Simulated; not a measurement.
# Se4CrNb2, PBE: a self-consistent calculation at fixed positions

Program: an electronic-structure code (development build), plane waves with its own PAW datasets. The cell is strained, with displaced atoms. It was generated, and needn't be a real material.

## Input

Lengths are in Å, energies in eV and positions fractional. Keys for the starting density, mixing and convergence are left out.

```yaml
crystal:
  lattice:
    - [0.005585, 3.422994, -0.00673]
    - [3.872163, -1.715743, 5.317502]
    - [3.015904, 0.015501, -5.35109]
  atoms:
    - { symbol: Se, position: [0.614938, 0.27118, 0.975154] }
    - { symbol: Se, position: [0.358691, 0.725229, 0.025426] }
    - { symbol: Cr, position: [0.989736, 0.004223, 0.010229] }
    - { symbol: Se, position: [0.878056, 0.790752, 0.552882] }
    - { symbol: Se, position: [0.112651, 0.202157, 0.46006] }
    - { symbol: Nb, position: [0.262566, 0.515768, 0.316428] }
    - { symbol: Nb, position: [0.761355, 0.492344, 0.687646] }
kpoints:
  mp_grid: { grid: [6, 3, 3], shift: [0.5, 0.5, 0.0] }
magnetization:
  spin_polarized: false
scf:
  occupations: { method: methfessel_paxton, width: 0.1581 }
  lower_state_search: "off"
hamiltonian:
  pseudopotentials: { kind: paw }
  xc: pbe
total_charge: -1
basis:
  ecutwfc: 420
```

## Result

- Free energy: -34347.7273 eV per cell, -4906.8182 eV per atom (its zero depends on the PAW datasets)
- Energy extrapolated to zero smearing: -34347.7266 eV per cell
- Valence electrons: 105
- k-points at the start of the run: 27
- Spin: not polarised

Electrons near each atom are the smooth valence density's integral over a sphere (radii in Å: Se 1.40, Cr 1.40, Nb 1.40). The spheres may overlap, only waves up to 11 Å⁻¹ are summed, and the values aren't ionic charges.

| Atom | Electrons |
|---|---|
| Se 1 | 15.34 |
| Se 2 | 15.36 |
| Cr 3 | 13.57 |
| Se 4 | 15.51 |
| Se 5 | 15.41 |
| Nb 6 | 11.78 |
| Nb 7 | 11.81 |

Long-wave Fourier components of the smooth valence density, as its integral over the cell times exp(-iG·r), in electrons:

| h k l | d, Å | Re | Im |
|---|---|---|---|
| 0 1 0 | 5.985 | -5.37 | 0.34 |
| 0 0 1 | 5.590 | 4.71 | 0.36 |
| 0 1 -1 | 5.335 | 11.0 | 0.28 |
| 0 1 1 | 3.436 | 5.07 | -0.98 |
| 1 0 0 | 3.292 | 11.0 | -0.17 |
| 1 -1 0 | 3.290 | 14.3 | 0.07 |
| 0 2 -1 | 3.260 | 7.44 | 1.63 |
| 0 1 -2 | 3.066 | 3.32 | 0.14 |
| 1 -1 1 | 2.995 | -2.60 | -0.80 |
| 0 2 0 | 2.993 | -16.5 | -2.50 |
| 1 0 -1 | 2.982 | -1.76 | -1.42 |
| 0 0 2 | 2.795 | 37.3 | -2.41 |
| 1 0 1 | 2.710 | -36.7 | -0.11 |
| 1 -1 -1 | 2.699 | -36.3 | -0.25 |

This state isn't known to be the ground state.
